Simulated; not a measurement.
# Sb2P6, PBE: a self-consistent calculation at fixed positions

Program: an electronic-structure code (development build), plane waves with its own PAW datasets. The cell is a known structure type with other elements put in, then strained and with its atoms displaced. It was generated, and needn't be a real material.

## Input

Lengths are in Å, energies in eV and positions fractional. Keys for the starting density, mixing and convergence are left out.

```yaml
crystal:
  lattice:
    - [3.003824, 4.238482, -0.265014]
    - [2.793164, -4.0987, 0.274797]
    - [-0.014349, 0.525339, -8.142847]
  atoms:
    - { symbol: Sb, position: [0.204961, 0.79476, 0.762803] }
    - { symbol: Sb, position: [0.781893, 0.190763, 0.247166] }
    - { symbol: P, position: [0.589687, 0.703208, 0.749041] }
    - { symbol: P, position: [0.71695, 0.620198, 0.252154] }
    - { symbol: P, position: [0.036383, 0.455723, 0.930343] }
    - { symbol: P, position: [0.028063, 0.451823, 0.574076] }
    - { symbol: P, position: [0.451596, 0.030129, 0.05553] }
    - { symbol: P, position: [0.457345, 0.034982, 0.426555] }
kpoints:
  mp_grid: { grid: [4, 4, 3], shift: [0.0, 0.0, 0.0] }
magnetization:
  spin_polarized: false
scf:
  occupations: { method: fermi_dirac, width: 0.0138 }
  lower_state_search: "off"
hamiltonian:
  pseudopotentials: { kind: paw }
  xc: pbe
total_charge: 1
basis:
  ecutwfc: 420
```

## Result

- Free energy: -17495.3650 eV per cell, -2186.9206 eV per atom (its zero depends on the PAW datasets)
- Energy extrapolated to zero smearing: -17495.3622 eV per cell
- Valence electrons: 59
- k-points at the start of the run: 26
- Spin: not polarised

Electrons near each atom are the smooth valence density's integral over a sphere (radii in Å: Sb 1.40, P 1.39). The spheres may overlap, only waves up to 11 Å⁻¹ are summed, and the values aren't ionic charges.

| Atom | Electrons |
|---|---|
| Sb 1 | 13.80 |
| Sb 2 | 13.68 |
| P 3 | 4.27 |
| P 4 | 4.23 |
| P 5 | 4.34 |
| P 6 | 4.30 |
| P 7 | 4.20 |
| P 8 | 4.44 |

Long-wave Fourier components of the smooth valence density, as its integral over the cell times exp(-iG·r), in electrons:

| h k l | d, Å | Re | Im |
|---|---|---|---|
| 0 0 1 | 8.092 | 1.51 | 0.33 |
| 1 0 0 | 4.860 | 2.27 | 2.00 |
| 0 1 0 | 4.638 | 4.30 | 2.46 |
| 1 0 1 | 4.299 | 23.0 | 2.81 |
| 0 1 -1 | 4.168 | 21.7 | 5.07 |
| 1 -1 0 | 4.139 | -24.0 | 0.33 |
| 0 0 2 | 4.046 | -19.8 | 1.75 |
| 1 0 -1 | 4.046 | -21.8 | -4.52 |
| 1 -1 1 | 3.894 | 5.08 | -0.73 |
| 0 1 1 | 3.894 | -20.1 | -3.32 |
| 1 -1 -1 | 3.506 | -6.92 | 0.06 |
| 1 0 2 | 3.220 | -0.74 | -4.52 |
| 0 1 -2 | 3.175 | -1.94 | -5.09 |
| 1 -1 2 | 3.100 | 9.45 | -1.52 |

This state isn't known to be the ground state.
